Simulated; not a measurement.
# F, PBE: a self-consistent calculation at fixed positions

Program: an electronic-structure code (development build), plane waves with its own PAW datasets. The system is an isolated atom, molecule or cluster in a periodic box.

## Input

Lengths are in Å, energies in eV and positions fractional. Keys for the starting density, mixing and convergence are left out.

```yaml
crystal:
  lattice:
    - [8.023516, 0.0, 0.0]
    - [0.0, 8.967817, 0.0]
    - [0.0, 0.0, 7.640195]
  atoms:
    - { symbol: F, position: [0.249665, 0.500098, 0.663048] }
kpoints:
  mp_grid: { grid: [1, 1, 1], shift: [0.0, 0.0, 0.0] }
magnetization:
  spin_polarized: false
scf:
  occupations: { method: fermi_dirac }
  lower_state_search: "off"
hamiltonian:
  pseudopotentials: { kind: paw }
  xc: pbe
basis:
  ecutwfc: 420
```

## Result

- Free energy: -804.0301 eV per cell, -804.0301 eV per atom (its zero depends on the PAW datasets)
- Energy extrapolated to zero smearing: -803.8949 eV per cell
- Valence electrons: 7
- k-points at the start of the run: 1
- Spin: not polarised

Electrons near each atom are the smooth valence density's integral over a sphere (radii in Å: F 0.96). The spheres may overlap, only waves up to 11 Å⁻¹ are summed, and the values aren't ionic charges.

| Atom | Electrons |
|---|---|
| F 1 | 6.24 |

Long-wave Fourier components of the smooth valence density, as its integral over the cell times exp(-iG·r), in electrons:

| h k l | d, Å | Re | Im |
|---|---|---|---|
| 0 1 0 | 8.968 | -6.76 | 0.00 |
| 1 0 0 | 8.024 | 0.01 | -6.71 |
| 0 0 1 | 7.640 | -3.47 | 5.70 |
| 1 1 0 | 5.980 | -0.01 | 6.48 |
| 1 -1 0 | 5.980 | -0.02 | 6.48 |
| 0 1 1 | 5.816 | 3.35 | -5.52 |
| 0 1 -1 | 5.816 | 3.36 | 5.51 |
| 1 0 1 | 5.533 | 5.46 | 3.34 |
| 1 0 -1 | 5.533 | -5.48 | 3.32 |
| 1 1 1 | 4.709 | -5.29 | -3.23 |
| 1 1 -1 | 4.709 | 5.30 | -3.21 |
| 1 -1 1 | 4.709 | -5.28 | -3.23 |
| 1 -1 -1 | 4.709 | 5.30 | -3.20 |
| 0 2 0 | 4.484 | 6.12 | -0.01 |

This state isn't known to be the ground state.
